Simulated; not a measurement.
# In3Hg2, a composed functional: a self-consistent calculation at fixed positions

Program: an electronic-structure code (development build), plane waves with its own PAW datasets. The cell is a crystal's, with a point defect. It was generated, and needn't be a real material.

## Input

Lengths are in Å, energies in eV and positions fractional. Keys for the starting density, mixing and convergence are left out.

```yaml
crystal:
  lattice:
    - [5.30449, 0.115175, 0.174856]
    - [-2.5525, 4.590023, -0.06204]
    - [0.208831, 0.035012, 6.323655]
  atoms:
    - { symbol: In, position: [0.066485, 0.032885, 0.963468] }
    - { symbol: In, position: [0.006214, 0.975491, 0.448847] }
    - { symbol: In, position: [0.705685, 0.374616, 0.296909] }
    - { symbol: Hg, position: [0.317725, 0.638057, 0.258587] }
    - { symbol: Hg, position: [0.609671, 0.283358, 0.765974] }
kpoints:
  mp_grid: { grid: [2, 2, 2], shift: [0, 0, 0] }
magnetization:
  spin_polarized: false
scf:
  occupations: { method: fermi_dirac, width: 0.0246 }
hamiltonian:
  pseudopotentials: { kind: paw }
  xc:
    exchange: hjs_pbesol
    correlation: pbesol
    exx: { coeff: 0.227, omega: 0.157 }
basis:
  ecutwfc: 420
```

## Result

The hybrid ran on the mesh above. Its free energy and density were then corrected to a 4×4×3 mesh, by adding the change that a PBEsol run showed between the two meshes.

- Free energy: -44049.1794 eV per cell, -8809.8359 eV per atom (its zero depends on the PAW datasets)
- Valence electrons: 79
- k-points at the start of the run: 8
- Spin: not polarised

Electrons near each atom are the smooth valence density's integral over a sphere (radii in Å: In 1.40, Hg 1.40). The spheres may overlap, only waves up to 11 Å⁻¹ are summed, and the values aren't ionic charges.

| Atom | Electrons |
|---|---|
| In 1 | 11.32 |
| In 2 | 11.35 |
| In 3 | 11.40 |
| Hg 4 | 18.56 |
| Hg 5 | 18.54 |

Long-wave Fourier components of the smooth valence density, as its integral over the cell times exp(-iG·r), in electrons:

| h k l | d, Å | Re | Im |
|---|---|---|---|
| 0 0 1 | 6.313 | -2.17 | -11.8 |
| 1 0 0 | 4.685 | -2.81 | 0.77 |
| 0 1 0 | 4.644 | -1.23 | -11.1 |
| 1 -1 0 | 4.516 | 0.28 | -12.3 |
| 1 0 1 | 3.880 | -14.5 | -8.00 |
| 1 -1 1 | 3.766 | 19.7 | 2.98 |
| 0 1 1 | 3.757 | 22.4 | 8.36 |
| 0 1 -1 | 3.725 | -17.9 | -14.8 |
| 1 0 -1 | 3.654 | 12.8 | -0.16 |
| 1 -1 -1 | 3.587 | -17.0 | -2.77 |
| 0 0 2 | 3.157 | -19.0 | 16.5 |
| 1 1 0 | 2.724 | 38.4 | 3.75 |
| 1 0 2 | 2.697 | 23.2 | -1.34 |
| 1 -1 2 | 2.652 | 29.2 | 5.70 |

This state isn't known to be the ground state.
